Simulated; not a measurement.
# Ir2Pr, PBE: a self-consistent calculation at fixed positions

Program: an electronic-structure code (development build), plane waves with its own PAW datasets. The cell is a known structure type with other elements put in, at an estimated volume. It was generated, and needn't be a real material.

## Input

Lengths are in Å, energies in eV and positions fractional. Keys for the starting density, mixing and convergence are left out.

```yaml
crystal:
  lattice:
    - [3.685191, 0.0, 0.0]
    - [-1.842596, 3.191469, 0.0]
    - [0.0, 0.0, 3.685191]
  atoms:
    - { symbol: Ir, position: [0.3333, 0.6667, 0.5] }
    - { symbol: Ir, position: [0.6666, 0.3333, 0.5] }
    - { symbol: Pr, position: [0.0, 0.0, 0.0] }
kpoints:
  mp_grid: { grid: [6, 6, 5], shift: [0.0, 0.0, 0.5] }
magnetization:
  spin_polarized: false
scf:
  occupations: { method: fermi_dirac }
  lower_state_search: "off"
hamiltonian:
  pseudopotentials: { kind: paw }
  xc: pbe
basis:
  ecutwfc: 420
```

## Result

- Free energy: -30798.8240 eV per cell, -10266.2747 eV per atom (its zero depends on the PAW datasets)
- Energy extrapolated to zero smearing: -30798.7109 eV per cell
- Valence electrons: 47
- k-points at the start of the run: 39
- Spin: not polarised

Electrons near each atom are the smooth valence density's integral over a sphere (radii in Å: Ir 1.40, Pr 1.40). The spheres may overlap, only waves up to 11 Å⁻¹ are summed, and the values aren't ionic charges.

| Atom | Electrons |
|---|---|
| Ir 1 | 17.89 |
| Ir 2 | 17.89 |
| Pr 3 | 11.15 |

Long-wave Fourier components of the smooth valence density, as the integral over the cell of the density times exp(-iG·r), in electrons:

| h k l | d, Å | Re | Im |
|---|---|---|---|
| 0 0 1 | 3.685 | -16.3 | 0.00 |
| 1 0 0 | 3.192 | -4.41 | 0.00 |
| 1 -1 0 | 3.192 | -4.41 | 0.00 |
| 0 1 0 | 3.192 | -4.40 | 0.00 |
| 1 0 1 | 2.413 | 11.5 | 0.00 |
| 1 0 -1 | 2.413 | 11.5 | 0.00 |
| 1 -1 1 | 2.413 | 11.5 | 0.00 |
| 1 -1 -1 | 2.413 | 11.5 | 0.00 |
| 0 1 1 | 2.413 | 11.5 | 0.00 |
| 0 1 -1 | 2.413 | 11.5 | 0.00 |
| 0 0 2 | 1.843 | 11.3 | 0.00 |
| 2 -1 0 | 1.843 | 11.4 | 0.01 |
| 1 1 0 | 1.843 | 11.4 | 0.00 |
| 1 -2 0 | 1.843 | 11.4 | 0.00 |

This state isn't known to be the ground state. Spin polarisation was switched off, and a magnetic state may lie much lower.
